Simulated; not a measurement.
# Gd6N2In2, PBE: a self-consistent calculation at fixed positions

Program: an electronic-structure code (development build), plane waves with its own PAW datasets. The cell is strained, with displaced atoms. It was generated, and needn't be a real material.

## Input

Lengths are in Å, energies in eV and positions fractional. Keys for the starting density, mixing and convergence are left out.

```yaml
crystal:
  lattice:
    - [4.823884, 0.019676, -4.726799]
    - [-0.012841, 4.843348, -0.032517]
    - [4.918784, -0.045359, 4.821699]
  atoms:
    - { symbol: Gd, position: [0.248762, 0.495248, 0.254245] }
    - { symbol: Gd, position: [0.743034, 0.497985, 0.766172] }
    - { symbol: Gd, position: [0.243221, 0.492493, 0.745432] }
    - { symbol: Gd, position: [0.763191, 0.498854, 0.258908] }
    - { symbol: Gd, position: [0.002564, 0.010879, 0.485833] }
    - { symbol: Gd, position: [0.494534, 0.991173, 0.995799] }
    - { symbol: "N", position: [0.005358, 0.498445, 0.494557] }
    - { symbol: "N", position: [0.500864, 0.502728, 0.003983] }
    - { symbol: In, position: [0.998981, 0.994735, 0.003337] }
    - { symbol: In, position: [0.510906, 0.987686, 0.507012] }
kpoints:
  mp_grid: { grid: [3, 4, 3], shift: [0.0, 0.5, 0.0] }
magnetization:
  spin_polarized: false
scf:
  occupations: { method: fermi_dirac }
  lower_state_search: "off"
hamiltonian:
  pseudopotentials: { kind: paw }
  xc: pbe
basis:
  ecutwfc: 420
```

## Result

- Free energy: -67923.9872 eV per cell, -6792.3987 eV per atom (its zero depends on the PAW datasets)
- Energy extrapolated to zero smearing: -67921.6942 eV per cell
- Valence electrons: 144
- k-points at the start of the run: 18
- Spin: not polarised

Electrons near each atom are the smooth valence density's integral over a sphere (radii in Å: Gd 1.40, N 1.02, In 1.40). The spheres may overlap, only waves up to 11 Å⁻¹ are summed, and the values aren't ionic charges.

| Atom | Electrons |
|---|---|
| Gd 1 | 16.00 |
| Gd 2 | 15.97 |
| Gd 3 | 15.94 |
| Gd 4 | 15.96 |
| Gd 5 | 15.96 |
| Gd 6 | 15.95 |
| N 7 | 4.88 |
| N 8 | 4.84 |
| In 9 | 11.57 |
| In 10 | 11.55 |

Long-wave Fourier components of the smooth valence density, as its integral over the cell times exp(-iG·r), in electrons:

| h k l | d, Å | Re | Im |
|---|---|---|---|
| 0 0 1 | 6.886 | -0.09 | -1.07 |
| 1 0 0 | 6.752 | 1.45 | -0.12 |
| 1 0 1 | 4.871 | -16.6 | -2.98 |
| 0 1 0 | 4.843 | -16.5 | -0.38 |
| 1 0 -1 | 4.773 | -16.4 | 4.37 |
| 0 1 -1 | 3.986 | 0.04 | 1.59 |
| 1 1 0 | 3.947 | -1.88 | -1.96 |
| 0 1 1 | 3.937 | 0.38 | 1.03 |
| 1 -1 0 | 3.924 | -0.32 | 2.34 |
| 0 0 2 | 3.443 | 1.36 | 5.30 |
| 1 -1 1 | 3.443 | 1.32 | -3.77 |
| 1 1 1 | 3.425 | 1.51 | -1.92 |
| 1 1 -1 | 3.423 | 1.57 | -0.11 |
| 1 -1 -1 | 3.377 | 1.28 | -2.47 |

This state isn't known to be the ground state.
